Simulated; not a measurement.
# C8Sc6Rh2, PBE: a self-consistent calculation at fixed positions

Program: an electronic-structure code (development build), plane waves with its own PAW datasets. The cell is disordered. It was generated, and needn't be a real material.

## Input

Lengths are in Å, energies in eV and positions fractional. Keys for the starting density, mixing and convergence are left out.

```yaml
crystal:
  lattice:
    - [6.324509, 0.071957, 0.823766]
    - [-0.877241, 4.684496, 0.062435]
    - [-0.569599, 0.26863, 6.5247]
  atoms:
    - { symbol: C, position: [0.204182, 0.587319, 0.707905] }
    - { symbol: C, position: [0.950027, 0.413929, 0.734195] }
    - { symbol: C, position: [0.760929, 0.639634, 0.109396] }
    - { symbol: C, position: [0.967655, 0.931582, 0.148907] }
    - { symbol: C, position: [0.84737, 0.106038, 0.966457] }
    - { symbol: C, position: [0.053171, 0.357363, 0.279937] }
    - { symbol: C, position: [0.233358, 0.186348, 0.161573] }
    - { symbol: C, position: [0.304713, 0.710889, 0.190713] }
    - { symbol: Sc, position: [0.141784, 0.878527, 0.442061] }
    - { symbol: Sc, position: [0.374911, 0.42291, 0.448239] }
    - { symbol: Sc, position: [0.617304, 0.177728, 0.727901] }
    - { symbol: Sc, position: [0.587694, 0.976578, 0.322409] }
    - { symbol: Sc, position: [0.179191, 0.122149, 0.827779] }
    - { symbol: Sc, position: [0.476494, 0.626961, 0.915304] }
    - { symbol: Rh, position: [0.770186, 0.724329, 0.623201] }
    - { symbol: Rh, position: [0.061853, 0.594086, 0.997943] }
kpoints:
  mp_grid: { grid: [3, 4, 3], shift: [0.5, 0.0, 0.0] }
magnetization:
  spin_polarized: false
scf:
  occupations: { method: fermi_dirac }
  lower_state_search: "off"
hamiltonian:
  pseudopotentials: { kind: paw }
  xc: pbe
basis:
  ecutwfc: 420
```

## Result

- Free energy: -27613.0094 eV per cell, -1725.8131 eV per atom (its zero depends on the PAW datasets)
- Energy extrapolated to zero smearing: -27612.8584 eV per cell
- Valence electrons: 132
- k-points at the start of the run: 19
- Spin: not polarised

Electrons near each atom are the smooth valence density's integral over a sphere (radii in Å: C 1.06, Sc 1.40, Rh 1.40). The spheres may overlap, only waves up to 11 Å⁻¹ are summed, and the values aren't ionic charges.

| Atom | Electrons |
|---|---|
| C 1 | 3.97 |
| C 2 | 3.84 |
| C 3 | 3.54 |
| C 4 | 3.84 |
| C 5 | 3.61 |
| C 6 | 3.60 |
| C 7 | 3.72 |
| C 8 | 3.82 |
| Sc 9 | 10.16 |
| Sc 10 | 10.11 |
| Sc 11 | 10.05 |
| Sc 12 | 9.73 |
| Sc 13 | 10.19 |
| Sc 14 | 10.10 |
| Rh 15 | 16.50 |
| Rh 16 | 17.10 |

Long-wave Fourier components of the smooth valence density, as its integral over the cell times exp(-iG·r), in electrons:

| h k l | d, Å | Re | Im |
|---|---|---|---|
| 0 0 1 | 6.529 | 2.99 | 11.4 |
| 1 0 0 | 6.276 | 7.31 | -6.58 |
| 0 1 0 | 4.683 | -6.57 | 16.7 |
| 1 0 1 | 4.656 | 2.46 | -7.10 |
| 1 0 -1 | 4.404 | 23.4 | -7.08 |
| 1 -1 0 | 4.110 | 4.51 | 0.59 |
| 0 1 1 | 3.954 | -7.14 | -7.01 |
| 0 1 -1 | 3.672 | -12.0 | 5.90 |
| 1 -1 -1 | 3.529 | -16.5 | 1.47 |
| 1 1 0 | 3.476 | -10.9 | 12.1 |
| 1 -1 1 | 3.429 | -6.12 | 12.0 |
| 0 0 2 | 3.265 | 3.08 | 3.92 |
| 1 1 1 | 3.187 | 4.45 | -6.63 |
| 2 0 0 | 3.138 | -2.44 | -17.0 |

This state isn't known to be the ground state.
